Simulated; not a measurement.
# Ag2Sc2O4, PBE: a self-consistent calculation at fixed positions

Program: an electronic-structure code (development build), plane waves with its own PAW datasets. The cell is disordered. It was generated, and needn't be a real material.

## Input

Lengths are in Å, energies in eV and positions fractional. Keys for the starting density, mixing and convergence are left out.

```yaml
crystal:
  lattice:
    - [4.890509, -0.425753, -0.89561]
    - [0.125064, 5.026045, -0.003829]
    - [0.72746, 0.399757, 5.06142]
  atoms:
    - { symbol: Ag, position: [0.991804, 0.96648, 0.175093] }
    - { symbol: Ag, position: [0.956319, 0.730281, 0.692818] }
    - { symbol: Sc, position: [0.442146, 0.608978, 0.030548] }
    - { symbol: Sc, position: [0.468956, 0.039152, 0.544967] }
    - { symbol: O, position: [0.111388, 0.30635, 0.800942] }
    - { symbol: O, position: [0.874639, 0.320171, 0.405289] }
    - { symbol: O, position: [0.877559, 0.39593, 0.034588] }
    - { symbol: O, position: [0.587546, 0.524384, 0.49422] }
kpoints:
  mp_grid: { grid: [4, 4, 4], shift: [0.0, 0.0, 0.0] }
magnetization:
  spin_polarized: false
scf:
  occupations: { method: fermi_dirac }
  lower_state_search: "off"
hamiltonian:
  pseudopotentials: { kind: paw }
  xc: pbe
basis:
  ecutwfc: 420
```

## Result

- Free energy: -21713.8020 eV per cell, -2714.2253 eV per atom (its zero depends on the PAW datasets)
- Energy extrapolated to zero smearing: -21713.7031 eV per cell
- Valence electrons: 84
- k-points at the start of the run: 36
- Spin: not polarised

Electrons near each atom are the smooth valence density's integral over a sphere (radii in Å: Ag 1.40, Sc 1.40, O 0.95). The spheres may overlap, only waves up to 11 Å⁻¹ are summed, and the values aren't ionic charges.

| Atom | Electrons |
|---|---|
| Ag 1 | 18.01 |
| Ag 2 | 18.06 |
| Sc 3 | 9.24 |
| Sc 4 | 9.23 |
| O 5 | 5.41 |
| O 6 | 5.34 |
| O 7 | 5.40 |
| O 8 | 5.45 |

Long-wave Fourier components of the smooth valence density, as the integral over the cell of the density times exp(-iG·r), in electrons:

| h k l | d, Å | Re | Im |
|---|---|---|---|
| 0 0 1 | 5.108 | -1.12 | 2.31 |
| 0 1 0 | 5.003 | 1.75 | 10.4 |
| 1 0 0 | 4.977 | 22.6 | 7.34 |
| 0 1 1 | 3.723 | -11.0 | -9.37 |
| 1 0 -1 | 3.638 | 4.95 | -5.71 |
| 1 -1 0 | 3.634 | 10.1 | -9.37 |
| 1 0 1 | 3.495 | 10.2 | -4.70 |
| 0 1 -1 | 3.442 | 4.91 | 11.2 |
| 1 1 0 | 3.431 | 8.18 | -0.06 |
| 1 -1 -1 | 3.090 | 0.77 | 19.8 |
| 1 1 1 | 2.883 | 2.65 | -25.4 |
| 1 -1 1 | 2.848 | 16.5 | 5.35 |
| 1 1 -1 | 2.815 | 21.1 | 18.2 |
| 0 0 2 | 2.554 | 0.59 | -16.5 |

This state isn't known to be the ground state.
